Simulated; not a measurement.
# Ca3V2O8, a composed functional: a self-consistent calculation at fixed positions

Program: an electronic-structure code (development build), plane waves with its own PAW datasets. The cell is disordered. It was generated, and needn't be a real material.

## Input

Lengths are in Å, energies in eV and positions fractional. Keys for the starting density, mixing and convergence are left out.

```yaml
crystal:
  lattice:
    - [5.571626, -0.037532, 0.197574]
    - [0.195475, 5.414031, 0.696564]
    - [-0.529283, 0.124165, 5.665639]
  atoms:
    - { symbol: Ca, position: [0.406122, 0.887837, 0.057517] }
    - { symbol: Ca, position: [0.460042, 0.096819, 0.530535] }
    - { symbol: Ca, position: [0.680052, 0.371384, 0.922214] }
    - { symbol: V, position: [0.12764, 0.458927, 0.241461] }
    - { symbol: V, position: [0.904183, 0.80521, 0.487174] }
    - { symbol: O, position: [0.608795, 0.487662, 0.310691] }
    - { symbol: O, position: [0.800309, 0.702351, 0.124902] }
    - { symbol: O, position: [0.177457, 0.401391, 0.719578] }
    - { symbol: O, position: [0.395266, 0.61491, 0.494369] }
    - { symbol: O, position: [0.082858, 0.70741, 0.855573] }
    - { symbol: O, position: [0.098243, 0.026229, 0.742527] }
    - { symbol: O, position: [0.092865, 0.209248, 0.962368] }
    - { symbol: O, position: [0.941177, 0.97288, 0.101964] }
kpoints:
  mp_grid: { grid: [3, 4, 3], shift: [0.0, 0.5, 0.0] }
magnetization:
  spin_polarized: false
scf:
  occupations: { method: cold, width: 0.0165 }
  lower_state_search: "off"
hamiltonian:
  pseudopotentials: { kind: paw }
  xc: { exchange: { slater: 0.72, b88: 0.28 }, correlation: pbe }
basis:
  ecutwfc: 420
```

## Result

- Free energy: -15439.1072 eV per cell, -1187.6236 eV per atom (its zero depends on the PAW datasets)
- Energy extrapolated to zero smearing: -15439.1067 eV per cell
- Valence electrons: 104
- k-points at the start of the run: 18
- Spin: not polarised

Electrons near each atom are the smooth valence density's integral over a sphere (radii in Å: Ca 1.40, V 1.40, O 0.95). The spheres may overlap, only waves up to 11 Å⁻¹ are summed, and the values aren't ionic charges.

| Atom | Electrons |
|---|---|
| Ca 1 | 8.64 |
| Ca 2 | 8.61 |
| Ca 3 | 8.51 |
| V 4 | 11.84 |
| V 5 | 11.80 |
| O 6 | 5.43 |
| O 7 | 5.52 |
| O 8 | 5.36 |
| O 9 | 5.39 |
| O 10 | 5.42 |
| O 11 | 5.46 |
| O 12 | 5.54 |
| O 13 | 5.48 |

Long-wave Fourier components of the smooth valence density, as its integral over the cell times exp(-iG·r), in electrons:

| h k l | d, Å | Re | Im |
|---|---|---|---|
| 0 0 1 | 5.620 | 4.29 | -5.60 |
| 1 0 0 | 5.561 | 13.4 | -7.51 |
| 0 1 0 | 5.399 | -4.71 | 7.70 |
| 0 1 1 | 4.217 | 8.40 | 3.49 |
| 1 0 -1 | 4.084 | 0.59 | -1.21 |
| 1 1 0 | 3.959 | -5.33 | 6.56 |
| 1 0 1 | 3.833 | 14.0 | 3.69 |
| 1 -1 0 | 3.794 | 8.38 | -5.56 |
| 0 1 -1 | 3.635 | -6.20 | -14.5 |
| 1 -1 -1 | 3.383 | -12.4 | 2.66 |
| 1 1 1 | 3.337 | 5.92 | -9.16 |
| 1 1 -1 | 3.144 | 3.21 | -22.0 |
| 1 -1 1 | 2.950 | 0.27 | 0.01 |
| 0 0 2 | 2.810 | 8.94 | -1.75 |

This state isn't known to be the ground state.
